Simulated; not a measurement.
# S6Mn2Sb2, a composed functional: a self-consistent calculation at fixed positions

Program: an electronic-structure code (development build), plane waves with its own PAW datasets. The cell is a known structure type with other elements put in, at an estimated volume. It was generated, and needn't be a real material.

## Input

Lengths are in Å, energies in eV and positions fractional. Keys for the starting density, mixing and convergence are left out.

```yaml
crystal:
  lattice:
    - [3.863513, 0.0, 0.0]
    - [1.931756, -6.243441, 0.0]
    - [0.0, 0.0, -8.990948]
  atoms:
    - { symbol: S, position: [0.08702, 0.82596, 0.75] }
    - { symbol: S, position: [0.91298, 0.17404, 0.25] }
    - { symbol: Mn, position: [0.0, 0.0, 0.0] }
    - { symbol: Mn, position: [0.0, 0.0, 0.5] }
    - { symbol: Sb, position: [0.74949, 0.50102, 0.75] }
    - { symbol: Sb, position: [0.25051, 0.49898, 0.25] }
    - { symbol: S, position: [0.35334, 0.29332, 0.93962] }
    - { symbol: S, position: [0.64666, 0.70668, 0.43962] }
    - { symbol: S, position: [0.64666, 0.70668, 0.06038] }
    - { symbol: S, position: [0.35334, 0.29332, 0.56038] }
kpoints:
  mp_grid: { grid: [5, 3, 2], shift: [0.0, 0.5, 0.0] }
magnetization:
  spin_polarized: false
scf:
  occupations: { method: fermi_dirac }
  lower_state_search: "off"
hamiltonian:
  pseudopotentials: { kind: paw }
  xc: { exchange: slater, correlation: lda }
basis:
  ecutwfc: 420
```

## Result

- Free energy: -25569.2172 eV per cell, -2556.9217 eV per atom (its zero depends on the PAW datasets)
- Energy extrapolated to zero smearing: -25568.9314 eV per cell
- Valence electrons: 96
- k-points at the start of the run: 16
- Spin: not polarised

Electrons near each atom are the smooth valence density's integral over a sphere (radii in Å: S 1.32, Mn 1.40, Sb 1.40). The spheres may overlap, only waves up to 11 Å⁻¹ are summed, and the values aren't ionic charges.

| Atom | Electrons |
|---|---|
| S 1 | 5.16 |
| S 2 | 5.16 |
| Mn 3 | 14.02 |
| Mn 4 | 14.02 |
| Sb 5 | 12.79 |
| Sb 6 | 12.79 |
| S 7 | 5.09 |
| S 8 | 5.09 |
| S 9 | 5.09 |
| S 10 | 5.09 |

Long-wave Fourier components of the smooth valence density, as its integral over the cell times exp(-iG·r), in electrons:

| h k l | d, Å | Re | Im |
|---|---|---|---|
| 0 1 0 | 6.243 | 0.69 | 0.00 |
| 0 1 1 | 5.128 | -1.73 | 0.00 |
| 0 1 -1 | 5.128 | 1.73 | 0.00 |
| 0 0 2 | 4.495 | 5.94 | 0.00 |
| 1 1 0 | 3.691 | 20.4 | 0.00 |
| 1 0 0 | 3.691 | 20.4 | 0.00 |
| 0 1 2 | 3.648 | 37.2 | 0.00 |
| 0 1 -2 | 3.648 | 37.2 | 0.00 |
| 1 1 1 | 3.414 | 12.3 | 0.00 |
| 1 1 -1 | 3.414 | -12.3 | 0.00 |
| 1 0 1 | 3.414 | -12.3 | 0.00 |
| 1 0 -1 | 3.414 | 12.3 | 0.00 |
| 0 2 0 | 3.122 | 26.6 | 0.00 |
| 0 2 1 | 2.949 | -5.74 | 0.00 |

This state isn't known to be the ground state.
